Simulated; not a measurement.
# Se4Nb2Na2, a composed functional: a self-consistent calculation at fixed positions

Program: an electronic-structure code (development build), plane waves with its own PAW datasets. The cell is strained, with displaced atoms. It was generated, and needn't be a real material.

## Input

Lengths are in Å, energies in eV and positions fractional. Keys for the starting density, mixing and convergence are left out.

```yaml
crystal:
  lattice:
    - [1.727945, 2.999859, -0.003358]
    - [-1.73067, 3.001433, -0.006353]
    - [0.013241, -0.024783, 15.276316]
  atoms:
    - { symbol: Se, position: [0.348288, 0.324327, 0.140655] }
    - { symbol: Se, position: [0.660363, 0.671951, 0.640847] }
    - { symbol: Se, position: [0.290524, 0.311981, 0.364514] }
    - { symbol: Se, position: [0.6734, 0.681175, 0.850475] }
    - { symbol: Nb, position: [0.967486, 0.055227, 0.262903] }
    - { symbol: Nb, position: [0.979283, 0.019691, 0.744519] }
    - { symbol: Na, position: [0.973373, 0.025488, 0.991092] }
    - { symbol: Na, position: [0.996457, 0.001932, 0.507471] }
kpoints:
  mp_grid: { grid: [6, 6, 2], shift: [0.5, 0.5, 0.0] }
magnetization:
  spin_polarized: false
scf:
  occupations: { method: methfessel_paxton, width: 0.0294 }
  lower_state_search: "off"
hamiltonian:
  pseudopotentials: { kind: paw }
  xc: { exchange: r2scan, correlation: pbesol }
basis:
  ecutwfc: 500
```

## Result

- Free energy: -34067.4412 eV per cell, -4258.4302 eV per atom (its zero depends on the PAW datasets)
- Energy extrapolated to zero smearing: -34067.4412 eV per cell
- Valence electrons: 108
- k-points at the start of the run: 36
- Spin: not polarised

Electrons near each atom are the smooth valence density's integral over a sphere (radii in Å: Se 1.40, Nb 1.40, Na 1.40). The spheres may overlap, only waves up to 11 Å⁻¹ are summed, and the values aren't ionic charges.

| Atom | Electrons |
|---|---|
| Se 1 | 15.17 |
| Se 2 | 15.40 |
| Se 3 | 15.45 |
| Se 4 | 15.36 |
| Nb 5 | 11.37 |
| Nb 6 | 11.52 |
| Na 7 | 8.25 |
| Na 8 | 8.31 |

Long-wave Fourier components of the smooth valence density, as its integral over the cell times exp(-iG·r), in electrons:

| h k l | d, Å | Re | Im |
|---|---|---|---|
| 0 0 1 | 15.276 | -2.53 | 1.80 |
| 0 0 2 | 7.638 | -18.7 | 0.94 |
| 0 0 3 | 5.092 | 1.79 | -1.22 |
| 0 0 4 | 3.819 | -14.9 | -2.13 |
| 0 0 5 | 3.055 | 0.61 | 2.71 |
| 1 1 0 | 3.001 | 0.80 | -2.77 |
| 0 1 0 | 2.998 | 7.51 | -4.54 |
| 1 0 0 | 2.995 | 6.56 | 2.97 |
| 1 1 -1 | 2.946 | -24.2 | 0.99 |
| 0 1 -1 | 2.943 | 30.9 | -0.81 |
| 1 1 1 | 2.943 | 26.6 | 4.48 |
| 0 1 1 | 2.940 | -32.2 | -0.22 |
| 1 0 -1 | 2.939 | 26.7 | 2.81 |
| 1 0 1 | 2.939 | -31.3 | 1.20 |

This state isn't known to be the ground state.
